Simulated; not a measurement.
# Cu4Fe4Se8, a composed functional: a self-consistent calculation at fixed positions

Program: an electronic-structure code (development build), plane waves with its own PAW datasets. The cell is a crystal's, with a point defect. It was generated, and needn't be a real material.

## Input

Lengths are in Å, energies in eV and positions fractional. Keys for the starting density, mixing and convergence are left out.

```yaml
crystal:
  lattice:
    - [5.259972, -0.061358, 0.050799]
    - [-0.061358, 5.469187, 0.001312]
    - [0.101497, 0.002622, 11.008624]
  atoms:
    - { symbol: Cu, position: [0.030273, 0.007774, 0.978738] }
    - { symbol: Cu, position: [0.975549, 0.958147, 0.493193] }
    - { symbol: Cu, position: [0.982998, 0.017956, 0.235049] }
    - { symbol: Cu, position: [0.041372, 0.011469, 0.745982] }
    - { symbol: Fe, position: [0.964072, 0.450625, 0.997057] }
    - { symbol: Fe, position: [0.521583, 0.025623, 0.013274] }
    - { symbol: Fe, position: [0.934429, 0.492951, 0.497096] }
    - { symbol: Se, position: [0.468873, 0.940887, 0.500412] }
    - { symbol: Se, position: [0.236069, 0.326876, 0.108117] }
    - { symbol: Se, position: [0.24043, 0.763101, 0.854323] }
    - { symbol: Se, position: [0.74319, 0.681064, 0.144557] }
    - { symbol: Se, position: [0.733198, 0.225221, 0.887544] }
    - { symbol: Se, position: [0.207219, 0.715852, 0.359698] }
    - { symbol: Fe, position: [0.286719, 0.220957, 0.617656] }
    - { symbol: Se, position: [0.765599, 0.245769, 0.365282] }
    - { symbol: Se, position: [0.760298, 0.761151, 0.639155] }
kpoints:
  mp_grid: { grid: [4, 4, 2], shift: [0.5, 0.5, 0.5] }
magnetization:
  spin_polarized: false
scf:
  occupations: { method: fermi_dirac }
  lower_state_search: "off"
hamiltonian:
  pseudopotentials: { kind: paw }
  xc:
    exchange: { pbe: { weight: 1.0, kappa: 1.134, mu: 0.2407 } }
    correlation: lda
basis:
  ecutwfc: 420
```

## Result

- Free energy: -88923.8253 eV per cell, -5557.7391 eV per atom (its zero depends on the PAW datasets)
- Energy extrapolated to zero smearing: -88923.4954 eV per cell
- Valence electrons: 268
- k-points at the start of the run: 16
- Spin: not polarised

Electrons near each atom are the smooth valence density's integral over a sphere (radii in Å: Cu 1.40, Fe 1.40, Se 1.40). The spheres may overlap, only waves up to 11 Å⁻¹ are summed, and the values aren't ionic charges.

| Atom | Electrons |
|---|---|
| Cu 1 | 19.04 |
| Cu 2 | 19.05 |
| Cu 3 | 18.71 |
| Cu 4 | 19.12 |
| Fe 5 | 16.44 |
| Fe 6 | 15.86 |
| Fe 7 | 15.88 |
| Se 8 | 15.31 |
| Se 9 | 15.42 |
| Se 10 | 15.33 |
| Se 11 | 15.04 |
| Se 12 | 15.74 |
| Se 13 | 15.17 |
| Fe 14 | 15.61 |
| Se 15 | 15.34 |
| Se 16 | 15.34 |

Long-wave Fourier components of the smooth valence density, as its integral over the cell times exp(-iG·r), in electrons:

| h k l | d, Å | Re | Im |
|---|---|---|---|
| 0 0 1 | 11.007 | 2.44 | -0.30 |
| 0 0 2 | 5.504 | 48.9 | 0.35 |
| 0 1 0 | 5.468 | 59.7 | -1.70 |
| 1 0 0 | 5.258 | 69.7 | 5.33 |
| 0 1 1 | 4.899 | -5.30 | -2.03 |
| 0 1 -1 | 4.896 | -2.20 | -33.7 |
| 1 0 1 | 4.780 | 9.62 | -6.40 |
| 1 0 -1 | 4.710 | -10.1 | 0.61 |
| 0 1 2 | 3.881 | -1.53 | -3.55 |
| 0 1 -2 | 3.877 | -0.91 | -17.1 |
| 1 0 2 | 3.838 | -2.08 | 16.3 |
| 1 -1 0 | 3.834 | 9.80 | -8.61 |
| 1 0 -2 | 3.767 | -1.35 | -3.95 |
| 1 1 0 | 3.748 | 15.9 | -8.68 |

This state isn't known to be the ground state.
